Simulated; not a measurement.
# Pd3Cd3Pr3, a composed functional: a self-consistent calculation at fixed positions

Program: an electronic-structure code (development build), plane waves with its own PAW datasets. The cell is strained, with displaced atoms. It was generated, and needn't be a real material.

## Input

Lengths are in Å, energies in eV and positions fractional. Keys for the starting density, mixing and convergence are left out.

```yaml
crystal:
  lattice:
    - [7.72986, 0.057609, -0.10872]
    - [-3.815039, 6.439483, 0.302915]
    - [-0.05717, 0.15092, 4.173627]
  atoms:
    - { symbol: Pd, position: [0.329652, 0.667817, 0.974509] }
    - { symbol: Pd, position: [0.683297, 0.346245, 0.991971] }
    - { symbol: Cd, position: [0.244223, 0.000213, 0.991264] }
    - { symbol: Cd, position: [0.747797, 0.751233, 0.987039] }
    - { symbol: Cd, position: [0.991926, 0.241801, 0.978694] }
    - { symbol: Pd, position: [0.007406, 0.993501, 0.490845] }
    - { symbol: Pr, position: [0.600215, 0.014942, 0.479638] }
    - { symbol: Pr, position: [0.409599, 0.423553, 0.483824] }
    - { symbol: Pr, position: [0.997666, 0.581661, 0.514528] }
kpoints:
  mp_grid: { grid: [3, 3, 4], shift: [0.5, 0.0, 0.5] }
magnetization:
  spin_polarized: false
scf:
  occupations: { method: fermi_dirac }
  lower_state_search: "off"
hamiltonian:
  pseudopotentials: { kind: paw }
  xc:
    exchange: { pbe: { weight: 1.0, kappa: 0.755, mu: 0.2478 } }
    correlation: pbe
basis:
  ecutwfc: 420
```

## Result

- Free energy: -66695.8458 eV per cell, -7410.6495 eV per atom (its zero depends on the PAW datasets)
- Energy extrapolated to zero smearing: -66695.1353 eV per cell
- Valence electrons: 153
- k-points at the start of the run: 18
- Spin: not polarised

Electrons near each atom are the smooth valence density's integral over a sphere (radii in Å: Pd 1.40, Cd 1.40, Pr 1.40). The spheres may overlap, only waves up to 11 Å⁻¹ are summed, and the values aren't ionic charges.

| Atom | Electrons |
|---|---|
| Pd 1 | 17.30 |
| Pd 2 | 17.33 |
| Cd 3 | 18.84 |
| Cd 4 | 18.86 |
| Cd 5 | 18.87 |
| Pd 6 | 17.32 |
| Pr 7 | 10.40 |
| Pr 8 | 10.39 |
| Pr 9 | 10.43 |

Long-wave Fourier components of the smooth valence density, as its integral over the cell times exp(-iG·r), in electrons:

| h k l | d, Å | Re | Im |
|---|---|---|---|
| 1 0 0 | 6.679 | 13.6 | 1.47 |
| 1 -1 0 | 6.582 | 10.4 | -0.07 |
| 0 1 0 | 6.454 | 10.2 | 0.75 |
| 0 0 1 | 4.163 | 38.0 | 5.41 |
| 2 -1 0 | 3.863 | 14.7 | 11.7 |
| 1 1 0 | 3.786 | 19.0 | -18.4 |
| 1 -2 0 | 3.733 | 16.5 | -18.1 |
| 0 1 1 | 3.624 | -7.24 | -1.61 |
| 1 -1 -1 | 3.622 | -4.72 | 2.05 |
| 1 0 1 | 3.556 | -4.36 | 3.43 |
| 1 0 -1 | 3.511 | -6.01 | -0.39 |
| 1 -1 1 | 3.423 | -7.92 | -0.85 |
| 0 1 -1 | 3.385 | -4.76 | 2.41 |
| 2 0 0 | 3.340 | -6.03 | -0.02 |

This state isn't known to be the ground state.
